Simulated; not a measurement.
# Cd2Ge2Li4Se8, r2SCAN: a self-consistent calculation at fixed positions

Program: an electronic-structure code (development build), plane waves with its own PAW datasets. The cell is a known structure type with other elements put in, then strained and with its atoms displaced. It was generated, and needn't be a real material.

## Input

Lengths are in Å, energies in eV and positions fractional. Keys for the starting density, mixing and convergence are left out.

```yaml
crystal:
  lattice:
    - [7.999237, 0.005641, -0.100678]
    - [0.004994, 7.055844, 0.058641]
    - [-0.08287, 0.054523, 6.523717]
  atoms:
    - { symbol: Cd, position: [0.962806, 0.864939, 0.371643] }
    - { symbol: Cd, position: [0.480142, 0.161358, 0.862911] }
    - { symbol: Ge, position: [0.514958, 0.83157, 0.405386] }
    - { symbol: Ge, position: [0.963292, 0.15404, 0.887396] }
    - { symbol: Li, position: [0.733688, 0.666547, 0.880367] }
    - { symbol: Li, position: [0.761301, 0.329573, 0.3602] }
    - { symbol: Li, position: [0.255657, 0.676279, 0.899144] }
    - { symbol: Li, position: [0.293052, 0.349155, 0.39824] }
    - { symbol: Se, position: [0.979995, 0.875464, 0.784063] }
    - { symbol: Se, position: [0.499428, 0.150729, 0.268394] }
    - { symbol: Se, position: [0.732855, 0.63612, 0.272849] }
    - { symbol: Se, position: [0.77841, 0.281525, 0.75261] }
    - { symbol: Se, position: [0.290399, 0.65362, 0.227828] }
    - { symbol: Se, position: [0.219837, 0.34667, 0.748478] }
    - { symbol: Se, position: [0.517617, 0.812196, 0.735853] }
    - { symbol: Se, position: [0.980451, 0.216359, 0.224509] }
kpoints:
  mp_grid: { grid: [3, 3, 3], shift: [0.5, 0.5, 0.0] }
magnetization:
  spin_polarized: false
scf:
  occupations: { method: fermi_dirac, width: 0.0532 }
  lower_state_search: "off"
hamiltonian:
  pseudopotentials: { kind: paw }
  xc: r2scan
basis:
  ecutwfc: 500
```

## Result

- Free energy: -69797.1830 eV per cell, -4362.3239 eV per atom (its zero depends on the PAW datasets)
- Energy extrapolated to zero smearing: -69797.1830 eV per cell
- Valence electrons: 208
- k-points at the start of the run: 14
- Spin: not polarised

Electrons near each atom are the smooth valence density's integral over a sphere (radii in Å: Cd 1.40, Ge 1.40, Li 1.40, Se 1.40). The spheres may overlap, only waves up to 11 Å⁻¹ are summed, and the values aren't ionic charges.

| Atom | Electrons |
|---|---|
| Cd 1 | 18.68 |
| Cd 2 | 18.76 |
| Ge 3 | 13.20 |
| Ge 4 | 14.11 |
| Li 5 | 2.95 |
| Li 6 | 3.36 |
| Li 7 | 3.04 |
| Li 8 | 2.99 |
| Se 9 | 15.39 |
| Se 10 | 15.14 |
| Se 11 | 15.18 |
| Se 12 | 15.66 |
| Se 13 | 15.09 |
| Se 14 | 15.11 |
| Se 15 | 15.37 |
| Se 16 | 15.24 |

Long-wave Fourier components of the smooth valence density, as its integral over the cell times exp(-iG·r), in electrons:

| h k l | d, Å | Re | Im |
|---|---|---|---|
| 1 0 0 | 7.997 | -1.55 | 11.9 |
| 0 1 0 | 7.055 | 28.4 | -6.78 |
| 0 0 1 | 6.521 | 1.15 | 1.70 |
| 1 1 0 | 5.295 | 2.18 | 2.85 |
| 1 -1 0 | 5.286 | 4.93 | 16.4 |
| 1 0 -1 | 5.118 | 1.61 | -5.12 |
| 1 0 1 | 4.993 | 6.15 | -6.48 |
| 0 1 1 | 4.829 | 26.2 | -17.7 |
| 0 1 -1 | 4.750 | -26.3 | -37.6 |
| 1 -1 -1 | 4.167 | -0.40 | 1.33 |
| 1 1 -1 | 4.119 | 12.0 | 4.23 |
| 1 1 1 | 4.102 | 2.27 | -1.69 |
| 1 -1 1 | 4.049 | -12.3 | -2.51 |
| 2 0 0 | 3.999 | 43.6 | 21.7 |

This state isn't known to be the ground state.
